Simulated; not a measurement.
# Ti6Se4, a composed functional: a self-consistent calculation at fixed positions

Program: an electronic-structure code (development build), plane waves with its own PAW datasets. The cell is a known structure type with other elements put in, at an estimated volume. It was generated, and needn't be a real material.

## Input

Lengths are in Å, energies in eV and positions fractional. Keys for the starting density, mixing and convergence are left out.

```yaml
crystal:
  lattice:
    - [6.59753561, 0.0, 0.0]
    - [0.0, 6.59753561, 0.0]
    - [0.0, 0.0, 4.40900469]
  atoms:
    - { symbol: Ti, position: [0.0, 0.0, 0.0] }
    - { symbol: Ti, position: [0.5, 0.5, 0.0] }
    - { symbol: Ti, position: [0.647, 0.853, 0.219] }
    - { symbol: Ti, position: [0.853, 0.353, 0.781] }
    - { symbol: Ti, position: [0.353, 0.147, 0.219] }
    - { symbol: Ti, position: [0.147, 0.647, 0.781] }
    - { symbol: Se, position: [0.272, 0.772, 0.264] }
    - { symbol: Se, position: [0.772, 0.728, 0.736] }
    - { symbol: Se, position: [0.728, 0.228, 0.264] }
    - { symbol: Se, position: [0.228, 0.272, 0.736] }
kpoints:
  mp_grid: { grid: [3, 3, 4], shift: [0.5, 0.5, 0.5] }
magnetization:
  spin_polarized: false
scf:
  occupations: { method: fermi_dirac, width: 0.0194 }
  lower_state_search: "off"
hamiltonian:
  pseudopotentials: { kind: paw }
  xc: { exchange: { pbe: 0.12, slater: 0.88 }, correlation: lyp }
basis:
  ecutwfc: 420
```

## Result

- Free energy: -36063.0865 eV per cell, -3606.3087 eV per atom (its zero depends on the PAW datasets)
- Energy extrapolated to zero smearing: -36063.0670 eV per cell
- Valence electrons: 136
- k-points at the start of the run: 6
- Spin: not polarised

Electrons near each atom are the smooth valence density's integral over a sphere (radii in Å: Ti 1.40, Se 1.40). The spheres may overlap, only waves up to 11 Å⁻¹ are summed, and the values aren't ionic charges.

| Atom | Electrons |
|---|---|
| Ti 1 | 11.18 |
| Ti 2 | 11.18 |
| Ti 3 | 11.23 |
| Ti 4 | 11.23 |
| Ti 5 | 11.23 |
| Ti 6 | 11.23 |
| Se 7 | 15.35 |
| Se 8 | 15.35 |
| Se 9 | 15.35 |
| Se 10 | 15.35 |

Long-wave Fourier components of the smooth valence density, as its integral over the cell times exp(-iG·r), in electrons:

| h k l | d, Å | Re | Im |
|---|---|---|---|
| 1 1 0 | 4.665 | 4.15 | 0.00 |
| 1 -1 0 | 4.665 | 4.15 | 0.00 |
| 0 0 1 | 4.409 | 21.4 | 0.00 |
| 0 1 1 | 3.666 | 0.00 | -26.7 |
| 0 1 -1 | 3.666 | 0.00 | 26.7 |
| 1 0 1 | 3.666 | 0.00 | 26.7 |
| 1 0 -1 | 3.666 | 0.00 | -26.7 |
| 0 2 0 | 3.299 | -37.1 | 0.00 |
| 2 0 0 | 3.299 | -37.1 | 0.00 |
| 1 1 1 | 3.204 | 13.4 | -25.1 |
| 1 1 -1 | 3.204 | 13.4 | 25.1 |
| 1 -1 1 | 3.204 | 13.4 | 25.1 |
| 1 -1 -1 | 3.204 | 13.4 | -25.1 |
| 1 2 0 | 2.950 | -10.5 | 0.00 |

This state isn't known to be the ground state.
